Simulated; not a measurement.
# Tb4Ru4As4O4, PBE: a self-consistent calculation at fixed positions

Program: an electronic-structure code (development build), plane waves with its own PAW datasets. The cell is a slab in vacuum. It was generated, and needn't be a real material.

## Input

Lengths are in Å, energies in eV and positions fractional. Keys for the starting density, mixing and convergence are left out.

```yaml
crystal:
  lattice:
    - [8.148477, 0.0, 0.0]
    - [0.009508, -4.056319, 0.0]
    - [0.0, 0.0, 16.673492]
  atoms:
    - { symbol: Tb, position: [0.125642, 0.289723, 0.060285] }
    - { symbol: Tb, position: [0.1349, 0.244711, 0.308766] }
    - { symbol: Tb, position: [0.846501, 0.76194, 0.18259] }
    - { symbol: Tb, position: [0.860638, 0.772648, 0.421316] }
    - { symbol: Ru, position: [0.491799, 0.220015, 0.175814] }
    - { symbol: Ru, position: [0.500964, 0.255949, 0.418966] }
    - { symbol: Ru, position: [0.493612, 0.736381, 0.066875] }
    - { symbol: Ru, position: [0.513694, 0.726404, 0.308661] }
    - { symbol: As, position: [0.65903, 0.256015, 0.060598] }
    - { symbol: As, position: [0.672928, 0.241125, 0.305983] }
    - { symbol: As, position: [0.323617, 0.73345, 0.180757] }
    - { symbol: As, position: [0.344161, 0.694178, 0.42307] }
    - { symbol: O, position: [0.984807, 0.239469, 0.177431] }
    - { symbol: O, position: [0.988297, 0.26844, 0.419729] }
    - { symbol: O, position: [0.989103, 0.700776, 0.069855] }
    - { symbol: O, position: [0.989937, 0.722911, 0.309314] }
kpoints:
  mp_grid: { grid: [3, 5, 1], shift: [0.5, 0.0, 0.0] }
magnetization:
  spin_polarized: false
scf:
  occupations: { method: fermi_dirac }
  lower_state_search: "off"
hamiltonian:
  pseudopotentials: { kind: paw }
  xc: pbe
basis:
  ecutwfc: 420
```

## Result

- Free energy: -84974.1190 eV per cell, -5310.8824 eV per atom (its zero depends on the PAW datasets)
- Energy extrapolated to zero smearing: -84972.4598 eV per cell
- Valence electrons: 224
- k-points at the start of the run: 8
- Spin: not polarised

Electrons near each atom are the smooth valence density's integral over a sphere (radii in Å: Tb 1.40, Ru 1.40, As 1.40, O 0.95). The spheres may overlap, only waves up to 11 Å⁻¹ are summed, and the values aren't ionic charges.

| Atom | Electrons |
|---|---|
| Tb 1 | 17.02 |
| Tb 2 | 16.89 |
| Tb 3 | 16.91 |
| Tb 4 | 16.95 |
| Ru 5 | 15.34 |
| Ru 6 | 15.36 |
| Ru 7 | 15.24 |
| Ru 8 | 15.39 |
| As 9 | 14.29 |
| As 10 | 14.52 |
| As 11 | 14.42 |
| As 12 | 14.46 |
| O 13 | 5.64 |
| O 14 | 5.63 |
| O 15 | 5.66 |
| O 16 | 5.67 |

Long-wave Fourier components of the smooth valence density, as the integral over the cell of the density times exp(-iG·r), in electrons:

| h k l | d, Å | Re | Im |
|---|---|---|---|
| 0 0 1 | 16.674 | 6.26 | -149 |
| 0 0 2 | 8.337 | -7.06 | 0.87 |
| 1 0 0 | 8.149 | -19.5 | 4.06 |
| 1 0 1 | 7.321 | 3.03 | 10.7 |
| 1 0 -1 | 7.321 | -3.69 | -14.7 |
| 1 0 2 | 5.827 | -1.90 | -1.11 |
| 1 0 -2 | 5.827 | 1.91 | -2.40 |
| 0 0 3 | 5.558 | 9.96 | -59.4 |
| 1 0 3 | 4.591 | 0.72 | 6.49 |
| 1 0 -3 | 4.591 | 1.50 | -6.03 |
| 0 0 4 | 4.168 | -22.6 | -4.29 |
| 2 0 0 | 4.074 | 36.0 | 2.02 |
| 0 1 0 | 4.056 | -8.85 | -0.75 |
| 2 0 1 | 3.958 | 3.97 | -46.4 |

This state isn't known to be the ground state. Spin polarisation was switched off, and a magnetic state may lie much lower.
